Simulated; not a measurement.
# Ag2Hg2As2S5, PBE: a self-consistent calculation at fixed positions

Program: an electronic-structure code (development build), plane waves with its own PAW datasets. The cell is a crystal's, with a point defect. It was generated, and needn't be a real material.

## Input

Lengths are in Å, energies in eV and positions fractional. Keys for the starting density, mixing and convergence are left out.

```yaml
crystal:
  lattice:
    - [-7.882199, -0.006142, -0.006572]
    - [-1.441489, -5.748259, 3.063686]
    - [-1.432524, 5.751281, 3.07357]
  atoms:
    - { symbol: Ag, position: [0.768638, 0.9878, 0.999519] }
    - { symbol: Ag, position: [0.26458, 0.036044, 0.986631] }
    - { symbol: Hg, position: [0.195924, 0.699527, 0.338766] }
    - { symbol: Hg, position: [0.710375, 0.355304, 0.705039] }
    - { symbol: As, position: [0.700101, 0.695765, 0.405414] }
    - { symbol: As, position: [0.218989, 0.348477, 0.661501] }
    - { symbol: S, position: [0.574822, 0.450769, 0.453884] }
    - { symbol: S, position: [0.081156, 0.406431, 0.419518] }
    - { symbol: S, position: [0.023526, 0.185634, 0.748608] }
    - { symbol: S, position: [0.556467, 0.034009, 0.794287] }
    - { symbol: S, position: [0.050344, 0.745785, 0.019314] }
kpoints:
  mp_grid: { grid: [3, 4, 4], shift: [0.0, 0.0, 0.0] }
magnetization:
  spin_polarized: false
scf:
  occupations: { method: fermi_dirac }
  lower_state_search: "off"
hamiltonian:
  pseudopotentials: { kind: paw }
  xc: pbe
basis:
  ecutwfc: 420
```

## Result

- Free energy: -57030.1249 eV per cell, -5184.5568 eV per atom (its zero depends on the PAW datasets)
- Energy extrapolated to zero smearing: -57030.0900 eV per cell
- Valence electrons: 138
- k-points at the start of the run: 26
- Spin: not polarised

Electrons near each atom are the smooth valence density's integral over a sphere (radii in Å: Ag 1.40, Hg 1.40, As 1.40, S 1.32). The spheres may overlap, only waves up to 11 Å⁻¹ are summed, and the values aren't ionic charges.

| Atom | Electrons |
|---|---|
| Ag 1 | 17.96 |
| Ag 2 | 18.01 |
| Hg 3 | 18.46 |
| Hg 4 | 18.54 |
| As 5 | 14.03 |
| As 6 | 14.14 |
| S 7 | 5.36 |
| S 8 | 5.32 |
| S 9 | 5.32 |
| S 10 | 5.42 |
| S 11 | 5.26 |

Long-wave Fourier components of the smooth valence density, as its integral over the cell times exp(-iG·r), in electrons:

| h k l | d, Å | Re | Im |
|---|---|---|---|
| 1 0 0 | 7.141 | 5.55 | -0.71 |
| 0 1 -1 | 5.750 | 7.90 | -5.21 |
| 0 0 1 | 5.420 | -0.91 | 12.0 |
| 0 1 0 | 5.412 | 2.94 | -2.56 |
| 1 1 0 | 5.393 | 1.03 | 3.13 |
| 1 0 1 | 5.392 | -7.83 | -6.16 |
| 1 1 -1 | 4.483 | -10.3 | 9.17 |
| 1 -1 1 | 4.474 | -0.22 | -1.96 |
| 1 0 -1 | 3.703 | 12.9 | 4.07 |
| 1 -1 0 | 3.698 | -1.61 | -3.36 |
| 2 1 0 | 3.680 | -2.53 | 18.9 |
| 2 0 1 | 3.677 | -6.32 | 19.3 |
| 2 0 0 | 3.571 | -57.9 | -31.0 |
| 1 1 1 | 3.388 | 6.63 | 2.87 |

This state isn't known to be the ground state.
